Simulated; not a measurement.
# FeSc3B4, r2SCAN: a self-consistent calculation at fixed positions

Program: an electronic-structure code (development build), plane waves with its own PAW datasets. The cell is a known structure type with other elements put in, at an estimated volume. It was generated, and needn't be a real material.

## Input

Lengths are in Å, energies in eV and positions fractional. Keys for the starting density, mixing and convergence are left out.

```yaml
crystal:
  lattice:
    - [0.0, 4.388774, 0.0]
    - [3.374262, 0.0, 0.0]
    - [1.687131, 2.194387, -6.057576]
  atoms:
    - { symbol: Fe, position: [0.0, 0.5, 0.0] }
    - { symbol: Sc, position: [0.5, 0.0, 0.0] }
    - { symbol: Sc, position: [0.81111, 0.81111, 0.37778] }
    - { symbol: Sc, position: [0.18889, 0.18889, 0.62222] }
    - { symbol: B, position: [0.4598, 0.6252, 0.7496] }
    - { symbol: B, position: [0.7906, 0.6252, 0.7496] }
    - { symbol: B, position: [0.5402, 0.3748, 0.2504] }
    - { symbol: B, position: [0.2094, 0.3748, 0.2504] }
kpoints:
  mp_grid: { grid: [4, 6, 3], shift: [0.0, 0.0, 0.5] }
magnetization:
  spin_polarized: false
scf:
  occupations: { method: fermi_dirac, width: 0.0398 }
  lower_state_search: "off"
hamiltonian:
  pseudopotentials: { kind: paw }
  xc: r2scan
basis:
  ecutwfc: 500
```

## Result

- Free energy: -11534.2395 eV per cell, -1441.7799 eV per atom (its zero depends on the PAW datasets)
- Energy extrapolated to zero smearing: -11534.2214 eV per cell
- Valence electrons: 61
- k-points at the start of the run: 38
- Spin: not polarised

Electrons near each atom are the smooth valence density's integral over a sphere (radii in Å: Fe 1.40, Sc 1.40, B 1.15). The spheres may overlap, only waves up to 11 Å⁻¹ are summed, and the values aren't ionic charges.

| Atom | Electrons |
|---|---|
| Fe 1 | 16.25 |
| Sc 2 | 10.05 |
| Sc 3 | 9.94 |
| Sc 4 | 9.94 |
| B 5 | 3.45 |
| B 6 | 3.45 |
| B 7 | 3.45 |
| B 8 | 3.45 |

Long-wave Fourier components of the smooth valence density, as its integral over the cell times exp(-iG·r), in electrons:

| h k l | d, Å | Re | Im |
|---|---|---|---|
| 0 0 1 | 6.058 | 10.5 | 0.00 |
| 1 0 0 | 4.126 | 8.29 | 0.00 |
| 1 0 1 | 4.126 | 8.29 | 0.00 |
| 0 1 0 | 3.251 | -4.84 | 0.00 |
| 0 1 1 | 3.251 | -4.84 | 0.00 |
| 0 0 2 | 3.029 | 12.4 | 0.00 |
| 1 0 -1 | 2.972 | -4.31 | 0.00 |
| 1 0 2 | 2.972 | -4.31 | 0.00 |
| 1 1 1 | 2.675 | -2.32 | 0.00 |
| 1 -1 0 | 2.675 | -2.32 | 0.00 |
| 0 1 2 | 2.589 | -11.6 | 0.00 |
| 0 1 -1 | 2.589 | -11.6 | 0.00 |
| 1 1 0 | 2.447 | -22.7 | 0.00 |
| 1 1 2 | 2.447 | -22.7 | 0.00 |

This state isn't known to be the ground state.
